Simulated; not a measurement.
# PbTiO3, a composed functional: a self-consistent calculation at fixed positions

Program: an electronic-structure code (development build), plane waves with its own PAW datasets. The cell is strained, with displaced atoms. It was generated, and needn't be a real material.

## Input

Lengths are in Å, energies in eV and positions fractional. Keys for the starting density, mixing and convergence are left out.

```yaml
crystal:
  lattice:
    - [3.782091, -0.04953, -0.086849]
    - [-0.04953, 3.805834, -0.056583]
    - [-0.092433, -0.060221, 4.0989]
  atoms:
    - { symbol: Pb, position: [0.001773, 0.983384, 0.000389] }
    - { symbol: Ti, position: [0.496977, 0.5077, 0.547384], spin: 1.0 }
    - { symbol: O, position: [0.483581, 0.505787, 0.107131] }
    - { symbol: O, position: [0.498862, 0.008395, 0.602607] }
    - { symbol: O, position: [0.009921, 0.499262, 0.623053] }
kpoints:
  mp_grid: { grid: [3, 3, 3], shift: [0, 0, 0] }
magnetization:
  spin_polarized: true
scf:
  occupations: { method: fermi_dirac }
hamiltonian:
  pseudopotentials: { kind: paw }
  xc: { exchange: pbe, correlation: pbe, exx: { coeff: 0.336 } }
basis:
  ecutwfc: 420
```

## Result

The hybrid ran on the mesh above. Its free energy and density were then corrected to a 5×5×5 mesh, by adding the change that a PBE run showed between the two meshes.

- Free energy: -16112.2138 eV per cell, -3222.4428 eV per atom (its zero depends on the PAW datasets)
- Valence electrons: 44
- k-points at the start of the run: 14
- Spin: collinear, with every site's spin moment under 0.01 μB

Electrons near each atom are the smooth valence density's integral over a sphere (radii in Å: Pb 1.40, Ti 1.40, O 0.95). The spheres may overlap, only waves up to 11 Å⁻¹ are summed, and the values aren't ionic charges.

| Atom | Electrons |
|---|---|
| Pb 1 | 11.87 |
| Ti 2 | 12.25 |
| O 3 | 5.77 |
| O 4 | 5.83 |
| O 5 | 5.84 |

Long-wave Fourier components of the smooth valence density, as the integral over the cell of the density times exp(-iG·r), in electrons:

| h k l | d, Å | Re | Im |
|---|---|---|---|
| 0 0 1 | 4.094 | -2.54 | 5.96 |
| 0 1 0 | 3.804 | -4.32 | 1.23 |
| 1 0 0 | 3.778 | -4.26 | -1.14 |
| 1 0 -1 | 2.843 | 10.5 | -1.20 |
| 0 1 -1 | 2.830 | 9.52 | 0.45 |
| 0 1 1 | 2.745 | 9.54 | 0.97 |
| 1 -1 0 | 2.718 | 8.89 | 0.31 |
| 1 0 1 | 2.715 | 10.0 | 1.00 |
| 1 1 0 | 2.645 | 8.69 | 1.12 |
| 1 1 -1 | 2.278 | 8.38 | 5.95 |
| 1 -1 -1 | 2.276 | 8.13 | 4.79 |
| 1 -1 1 | 2.252 | 8.33 | -5.87 |
| 1 1 1 | 2.169 | 7.68 | -4.56 |
| 0 0 2 | 2.047 | 10.1 | -12.1 |

This state isn't known to be the ground state. A hybrid can settle in a wrong state on a partly filled d or f shell, so these values are doubtful.
